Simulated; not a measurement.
# Co10Y2, r2SCAN: a self-consistent calculation at fixed positions

Program: an electronic-structure code (development build), plane waves with its own PAW datasets. The cell is strained, with displaced atoms. It was generated, and needn't be a real material.

## Input

Lengths are in Å, energies in eV and positions fractional. Keys for the starting density, mixing and convergence are left out.

```yaml
crystal:
  lattice:
    - [5.064821, -0.022019, -0.01287]
    - [-2.551479, 4.406823, 0.091574]
    - [-0.020709, 0.158187, 8.262744]
  atoms:
    - { symbol: Co, position: [0.329115, 0.656466, 0.992186] }
    - { symbol: Co, position: [0.327515, 0.673364, 0.492273] }
    - { symbol: Co, position: [0.675265, 0.339524, 0.993005] }
    - { symbol: Co, position: [0.665168, 0.344571, 0.493458] }
    - { symbol: "Y", position: [0.996573, 0.005372, 0.008437] }
    - { symbol: "Y", position: [0.984847, 0.013615, 0.495314] }
    - { symbol: Co, position: [0.499978, 0.98938, 0.242639] }
    - { symbol: Co, position: [0.496395, 0.993757, 0.753749] }
    - { symbol: Co, position: [0.498194, 0.505576, 0.25624] }
    - { symbol: Co, position: [0.512304, 0.503307, 0.746085] }
    - { symbol: Co, position: [0.006972, 0.494186, 0.242049] }
    - { symbol: Co, position: [0.011541, 0.496317, 0.742822] }
kpoints:
  mp_grid: { grid: [4, 4, 2], shift: [0.0, 0.5, 0.5] }
magnetization:
  spin_polarized: false
scf:
  occupations: { method: fermi_dirac, width: 0.0157 }
  lower_state_search: "off"
hamiltonian:
  pseudopotentials: { kind: paw }
  xc: r2scan
basis:
  ecutwfc: 500
```

## Result

- Free energy: -59028.8961 eV per cell, -4919.0747 eV per atom (its zero depends on the PAW datasets)
- Energy extrapolated to zero smearing: -59028.8791 eV per cell
- Valence electrons: 192
- k-points at the start of the run: 16
- Spin: not polarised

Electrons near each atom are the smooth valence density's integral over a sphere (radii in Å: Co 1.39, Y 1.40). The spheres may overlap, only waves up to 11 Å⁻¹ are summed, and the values aren't ionic charges.

| Atom | Electrons |
|---|---|
| Co 1 | 16.70 |
| Co 2 | 16.70 |
| Co 3 | 16.66 |
| Co 4 | 16.66 |
| Y 5 | 8.83 |
| Y 6 | 8.82 |
| Co 7 | 16.72 |
| Co 8 | 16.69 |
| Co 9 | 16.73 |
| Co 10 | 16.71 |
| Co 11 | 16.76 |
| Co 12 | 16.73 |

Long-wave Fourier components of the smooth valence density, as its integral over the cell times exp(-iG·r), in electrons:

| h k l | d, Å | Re | Im |
|---|---|---|---|
| 0 0 1 | 8.258 | 0.16 | -0.72 |
| 1 -1 0 | 4.404 | -43.4 | 4.65 |
| 0 1 0 | 4.393 | -45.4 | 1.24 |
| 1 0 0 | 4.372 | -42.4 | -0.33 |
| 0 0 2 | 4.129 | -14.5 | 1.96 |
| 0 1 1 | 3.942 | 1.37 | -1.26 |
| 1 -1 -1 | 3.925 | -3.62 | 1.25 |
| 1 0 1 | 3.888 | 0.11 | -0.56 |
| 1 -1 1 | 3.849 | 0.32 | 0.10 |
| 1 0 -1 | 3.840 | 1.22 | 0.52 |
| 0 1 -1 | 3.818 | 0.47 | -0.03 |
| 0 1 2 | 3.068 | 8.85 | -2.66 |
| 1 -1 -2 | 3.048 | 10.7 | -3.39 |
| 1 0 2 | 3.025 | 11.9 | -3.21 |

This state isn't known to be the ground state.
